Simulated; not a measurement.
# ClCuO2, a composed functional: a self-consistent calculation at fixed positions

Program: an electronic-structure code (development build), plane waves with its own PAW datasets. The cell is a known structure type with other elements put in, at an estimated volume. It was generated, and needn't be a real material.

## Input

Lengths are in Å, energies in eV and positions fractional. Keys for the starting density, mixing and convergence are left out.

```yaml
crystal:
  lattice:
    - [3.34484166, 0.0, 0.0]
    - [-1.67242083, 2.89671995, 0.0]
    - [0.0, -1.93114332, 6.22376593]
  atoms:
    - { symbol: Cl, position: [0.5, 0.0, 0.5] }
    - { symbol: Cu, position: [0.0, 0.0, 0.0] }
    - { symbol: O, position: [0.111, 0.222, 0.333] }
    - { symbol: O, position: [0.889, 0.778, 0.667] }
kpoints:
  mp_grid: { grid: [6, 6, 3], shift: [0.0, 0.5, 0.0] }
magnetization:
  spin_polarized: false
scf:
  occupations: { method: fermi_dirac }
  lower_state_search: "off"
hamiltonian:
  pseudopotentials: { kind: paw }
  xc: { exchange: { b88: 0.5, pbe: 0.5 }, correlation: lda }
basis:
  ecutwfc: 420
```

## Result

- Free energy: -8904.4821 eV per cell, -2226.1205 eV per atom (its zero depends on the PAW datasets)
- Energy extrapolated to zero smearing: -8904.4475 eV per cell
- Valence electrons: 38
- k-points at the start of the run: 33
- Spin: not polarised

Electrons near each atom are the smooth valence density's integral over a sphere (radii in Å: Cl 1.28, Cu 1.40, O 0.95). The spheres may overlap, only waves up to 11 Å⁻¹ are summed, and the values aren't ionic charges.

| Atom | Electrons |
|---|---|
| Cl 1 | 5.96 |
| Cu 2 | 18.16 |
| O 3 | 5.42 |
| O 4 | 5.42 |

Long-wave Fourier components of the smooth valence density, as its integral over the cell times exp(-iG·r), in electrons:

| h k l | d, Å | Re | Im |
|---|---|---|---|
| 0 0 1 | 6.224 | 6.22 | 0.00 |
| 0 0 2 | 3.112 | 13.6 | 0.00 |
| 0 1 -1 | 2.862 | 17.6 | 0.00 |
| 1 0 0 | 2.862 | 17.6 | 0.00 |
| 1 -1 0 | 2.862 | 17.6 | 0.00 |
| 0 1 0 | 2.767 | 18.4 | 0.00 |
| 1 0 -1 | 2.767 | 18.4 | 0.00 |
| 1 -1 1 | 2.767 | 18.4 | 0.00 |
| 0 1 -2 | 2.461 | 8.51 | 0.00 |
| 1 0 1 | 2.461 | 8.53 | 0.00 |
| 1 -1 -1 | 2.461 | 8.53 | 0.00 |
| 0 1 1 | 2.289 | 4.04 | 0.00 |
| 1 0 -2 | 2.289 | 4.05 | 0.00 |
| 1 -1 2 | 2.289 | 4.05 | 0.00 |

This state isn't known to be the ground state.
